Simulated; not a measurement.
# Pr4Sb4Mg2, r2SCAN: a self-consistent calculation at fixed positions

Program: an electronic-structure code (development build), plane waves with its own PAW datasets. The cell is a known structure type with other elements put in, then strained and with its atoms displaced. It was generated, and needn't be a real material.

## Input

Lengths are in Å, energies in eV and positions fractional. Keys for the starting density, mixing and convergence are left out.

```yaml
crystal:
  lattice:
    - [7.834676, 0.274738, 0.407373]
    - [0.274738, 7.916159, -0.047161]
    - [0.239933, -0.027777, 4.800443]
  atoms:
    - { symbol: Pr, position: [0.12803, 0.692329, 0.494116] }
    - { symbol: Pr, position: [0.334287, 0.150018, 0.476673] }
    - { symbol: Pr, position: [0.83648, 0.280554, 0.494413] }
    - { symbol: Pr, position: [0.660375, 0.824109, 0.487115] }
    - { symbol: Sb, position: [0.39066, 0.882863, 0.060976] }
    - { symbol: Sb, position: [0.125344, 0.334316, 0.031961] }
    - { symbol: Sb, position: [0.61381, 0.100211, 0.960597] }
    - { symbol: Sb, position: [0.916336, 0.634811, 0.031392] }
    - { symbol: Mg, position: [0.97953, 0.021288, 0.955043] }
    - { symbol: Mg, position: [0.530596, 0.466608, 0.006029] }
kpoints:
  mp_grid: { grid: [3, 3, 4], shift: [0.0, 0.5, 0.5] }
magnetization:
  spin_polarized: false
scf:
  occupations: { method: fermi_dirac }
  lower_state_search: standard
hamiltonian:
  pseudopotentials: { kind: paw }
  xc: r2scan
basis:
  ecutwfc: 500
```

## Result

- Free energy: -57643.9015 eV per cell, -5764.3902 eV per atom (its zero depends on the PAW datasets)
- Energy extrapolated to zero smearing: -57643.1994 eV per cell
- Valence electrons: 132
- k-points at the start of the run: 18
- Spin: not polarised

Electrons near each atom are the smooth valence density's integral over a sphere (radii in Å: Pr 1.40, Sb 1.40, Mg 1.40). The spheres may overlap, only waves up to 11 Å⁻¹ are summed, and the values aren't ionic charges.

| Atom | Electrons |
|---|---|
| Pr 1 | 10.42 |
| Pr 2 | 10.48 |
| Pr 3 | 10.41 |
| Pr 4 | 10.44 |
| Sb 5 | 13.37 |
| Sb 6 | 13.26 |
| Sb 7 | 13.40 |
| Sb 8 | 13.31 |
| Mg 9 | 8.91 |
| Mg 10 | 8.72 |

Long-wave Fourier components of the smooth valence density, as its integral over the cell times exp(-iG·r), in electrons:

| h k l | d, Å | Re | Im |
|---|---|---|---|
| 0 1 0 | 7.901 | 11.0 | -3.20 |
| 1 0 0 | 7.790 | 2.62 | 1.76 |
| 1 1 0 | 5.754 | -19.7 | 1.12 |
| 1 -1 0 | 5.361 | -16.7 | -0.72 |
| 0 0 1 | 4.781 | 26.6 | -6.97 |
| 1 0 1 | 4.275 | -6.29 | 0.60 |
| 0 1 -1 | 4.122 | -4.49 | -7.03 |
| 0 1 1 | 4.060 | 3.47 | -0.34 |
| 0 2 0 | 3.950 | -7.16 | -3.08 |
| 1 0 -1 | 3.901 | 4.89 | -0.97 |
| 2 0 0 | 3.895 | 13.2 | -3.53 |
| 1 1 1 | 3.797 | -8.86 | 8.07 |
| 1 -1 1 | 3.723 | 0.64 | 3.63 |
| 1 2 0 | 3.628 | -3.18 | -6.52 |

This state isn't known to be the ground state.
